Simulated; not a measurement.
# HfCs2Br6, r2SCAN: a self-consistent calculation at fixed positions

Program: an electronic-structure code (development build), plane waves with its own PAW datasets. The cell is a known structure type with other elements put in, at an estimated volume. It was generated, and needn't be a real material.

## Input

Lengths are in Å, energies in eV and positions fractional. Keys for the starting density, mixing and convergence are left out.

```yaml
crystal:
  lattice:
    - [0.0, 5.497626, 5.497626]
    - [5.497626, 0.0, 5.497626]
    - [5.497626, 5.497626, 0.0]
  atoms:
    - { symbol: Hf, position: [0.0, 0.0, 0.0] }
    - { symbol: Cs, position: [0.25, 0.25, 0.25] }
    - { symbol: Cs, position: [0.75, 0.75, 0.75] }
    - { symbol: Br, position: [0.765, 0.235, 0.235] }
    - { symbol: Br, position: [0.235, 0.765, 0.235] }
    - { symbol: Br, position: [0.235, 0.765, 0.765] }
    - { symbol: Br, position: [0.765, 0.235, 0.765] }
    - { symbol: Br, position: [0.235, 0.235, 0.765] }
    - { symbol: Br, position: [0.765, 0.765, 0.235] }
kpoints:
  mp_grid: { grid: [3, 3, 3], shift: [0.0, 0.0, 0.0] }
magnetization:
  spin_polarized: false
scf:
  occupations: { method: fermi_dirac }
  lower_state_search: "off"
hamiltonian:
  pseudopotentials: { kind: paw }
  xc: r2scan
basis:
  ecutwfc: 500
```

## Result

- Free energy: -43879.3493 eV per cell, -4875.4833 eV per atom (its zero depends on the PAW datasets)
- Energy extrapolated to zero smearing: -43879.3493 eV per cell
- Valence electrons: 86
- k-points at the start of the run: 4
- Spin: not polarised

Electrons near each atom are the smooth valence density's integral over a sphere (radii in Å: Hf 1.40, Cs 1.40, Br 1.40). The spheres may overlap, only waves up to 11 Å⁻¹ are summed, and the values aren't ionic charges.

| Atom | Electrons |
|---|---|
| Hf 1 | 23.89 |
| Cs 2 | 6.67 |
| Cs 3 | 6.67 |
| Br 4 | 6.16 |
| Br 5 | 6.16 |
| Br 6 | 6.16 |
| Br 7 | 6.16 |
| Br 8 | 6.16 |
| Br 9 | 6.16 |

Long-wave Fourier components of the smooth valence density, as its integral over the cell times exp(-iG·r), in electrons:

| h k l | d, Å | Re | Im |
|---|---|---|---|
| 0 0 1 | 6.348 | 26.4 | 0.00 |
| 0 1 0 | 6.348 | 26.4 | 0.00 |
| 1 0 0 | 6.348 | 26.4 | 0.00 |
| 1 1 1 | 6.348 | 26.4 | 0.00 |
| 0 1 1 | 5.498 | 21.1 | 0.00 |
| 1 0 1 | 5.498 | 21.1 | 0.00 |
| 1 1 0 | 5.498 | 21.1 | 0.00 |
| 0 1 -1 | 3.887 | 20.7 | 0.00 |
| 1 0 -1 | 3.887 | 20.7 | 0.00 |
| 1 1 2 | 3.887 | 20.7 | 0.00 |
| 1 2 1 | 3.887 | 20.7 | 0.00 |
| 1 -1 0 | 3.887 | 20.7 | 0.00 |
| 2 1 1 | 3.887 | 20.7 | 0.00 |
| 1 1 -1 | 3.315 | 17.7 | 0.00 |

This state isn't known to be the ground state.
